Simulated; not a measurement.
# Ge2Mo, r2SCAN: a self-consistent calculation at fixed positions

Program: an electronic-structure code (development build), plane waves with its own PAW datasets. The cell is a known structure type with other elements put in, then strained and with its atoms displaced. It was generated, and needn't be a real material.

## Input

Lengths are in Å, energies in eV and positions fractional. Keys for the starting density, mixing and convergence are left out.

```yaml
crystal:
  lattice:
    - [0.003553, 3.167159, -0.03758]
    - [3.273328, 0.003553, 0.016562]
    - [1.618007, 1.63172, -4.084101]
  atoms:
    - { symbol: Ge, position: [0.276448, 0.272574, 0.322797] }
    - { symbol: Ge, position: [0.61995, 0.614047, 0.672194] }
    - { symbol: Mo, position: [0.008906, 0.966009, 0.998027] }
kpoints:
  mp_grid: { grid: [6, 6, 5], shift: [0.5, 0.0, 0.5] }
magnetization:
  spin_polarized: false
scf:
  occupations: { method: fermi_dirac }
  lower_state_search: "off"
hamiltonian:
  pseudopotentials: { kind: paw }
  xc: r2scan
basis:
  ecutwfc: 500
```

## Result

- Free energy: -13573.2987 eV per cell, -4524.4329 eV per atom (its zero depends on the PAW datasets)
- Energy extrapolated to zero smearing: -13573.2902 eV per cell
- Valence electrons: 42
- k-points at the start of the run: 90
- Spin: not polarised

Electrons near each atom are the smooth valence density's integral over a sphere (radii in Å: Ge 1.40, Mo 1.40). The spheres may overlap, only waves up to 11 Å⁻¹ are summed, and the values aren't ionic charges.

| Atom | Electrons |
|---|---|
| Ge 1 | 13.46 |
| Ge 2 | 13.46 |
| Mo 3 | 13.03 |

Long-wave Fourier components of the smooth valence density, as its integral over the cell times exp(-iG·r), in electrons:

| h k l | d, Å | Re | Im |
|---|---|---|---|
| 0 0 1 | 4.073 | -0.19 | -0.04 |
| 0 1 0 | 3.048 | -1.01 | -1.59 |
| 0 1 1 | 3.027 | -2.58 | -2.25 |
| 1 0 1 | 2.975 | -2.65 | -4.06 |
| 1 0 0 | 2.928 | -0.99 | -3.35 |
| 1 1 1 | 2.279 | 17.6 | 11.2 |
| 1 -1 0 | 2.273 | 21.3 | -1.93 |
| 0 1 -1 | 2.100 | 18.9 | 6.00 |
| 1 0 2 | 2.085 | 18.6 | 5.09 |
| 0 1 2 | 2.079 | 18.2 | 6.72 |
| 1 0 -1 | 2.038 | 18.5 | 4.23 |
| 0 0 2 | 2.036 | -4.31 | -0.17 |
| 1 -1 1 | 2.005 | -2.39 | -1.00 |
| 1 1 2 | 1.997 | 0.27 | -2.62 |

This state isn't known to be the ground state.
